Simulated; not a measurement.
# CdN2Br2, PBE: a self-consistent calculation at fixed positions

Program: an electronic-structure code (development build), plane waves with its own PAW datasets. The cell is a known structure type with other elements put in, then strained and with its atoms displaced. It was generated, and needn't be a real material.

## Input

Lengths are in Å, energies in eV and positions fractional. Keys for the starting density, mixing and convergence are left out.

```yaml
crystal:
  lattice:
    - [-4.212114, -0.015295, -0.038011]
    - [0.023247, -4.373425, 4.336774]
    - [0.055266, 4.340939, 4.303849]
  atoms:
    - { symbol: Cd, position: [0.978457, 0.9963, 0.983662] }
    - { symbol: "N", position: [0.999667, 0.752211, 0.249438] }
    - { symbol: "N", position: [0.003164, 0.243856, 0.755207] }
    - { symbol: Br, position: [0.502321, 0.206818, 0.234404] }
    - { symbol: Br, position: [0.479964, 0.767568, 0.7565] }
kpoints:
  mp_grid: { grid: [4, 3, 3], shift: [0.0, 0.0, 0.0] }
magnetization:
  spin_polarized: false
scf:
  occupations: { method: fermi_dirac }
  lower_state_search: "off"
hamiltonian:
  pseudopotentials: { kind: paw }
  xc: pbe
basis:
  ecutwfc: 420
```

## Result

- Free energy: -14577.4733 eV per cell, -2915.4947 eV per atom (its zero depends on the PAW datasets)
- Energy extrapolated to zero smearing: -14577.2165 eV per cell
- Valence electrons: 44
- k-points at the start of the run: 19
- Spin: not polarised

Electrons near each atom are the smooth valence density's integral over a sphere (radii in Å: Cd 1.40, N 1.02, Br 1.40). The spheres may overlap, only waves up to 11 Å⁻¹ are summed, and the values aren't ionic charges.

| Atom | Electrons |
|---|---|
| Cd 1 | 18.74 |
| N 2 | 4.13 |
| N 3 | 4.20 |
| Br 4 | 5.85 |
| Br 5 | 5.86 |

Long-wave Fourier components of the smooth valence density, as its integral over the cell times exp(-iG·r), in electrons:

| h k l | d, Å | Re | Im |
|---|---|---|---|
| 0 1 0 | 6.159 | 20.1 | 0.58 |
| 0 0 1 | 6.112 | 18.6 | 1.85 |
| 0 1 -1 | 4.357 | 17.0 | -1.02 |
| 0 1 1 | 4.320 | 15.4 | 1.05 |
| 1 0 0 | 4.212 | 14.9 | 1.58 |
| 1 0 -1 | 3.498 | 13.6 | 0.43 |
| 1 -1 0 | 3.489 | 12.9 | 1.70 |
| 1 1 0 | 3.464 | 13.6 | 2.16 |
| 1 0 1 | 3.439 | 14.3 | 3.43 |
| 0 2 0 | 3.079 | 1.85 | -0.38 |
| 0 0 2 | 3.056 | 1.19 | 2.63 |
| 1 -1 -1 | 3.043 | 25.5 | -0.20 |
| 1 1 -1 | 3.039 | 1.41 | 0.04 |
| 1 -1 1 | 3.017 | 1.24 | 3.08 |

This state isn't known to be the ground state.
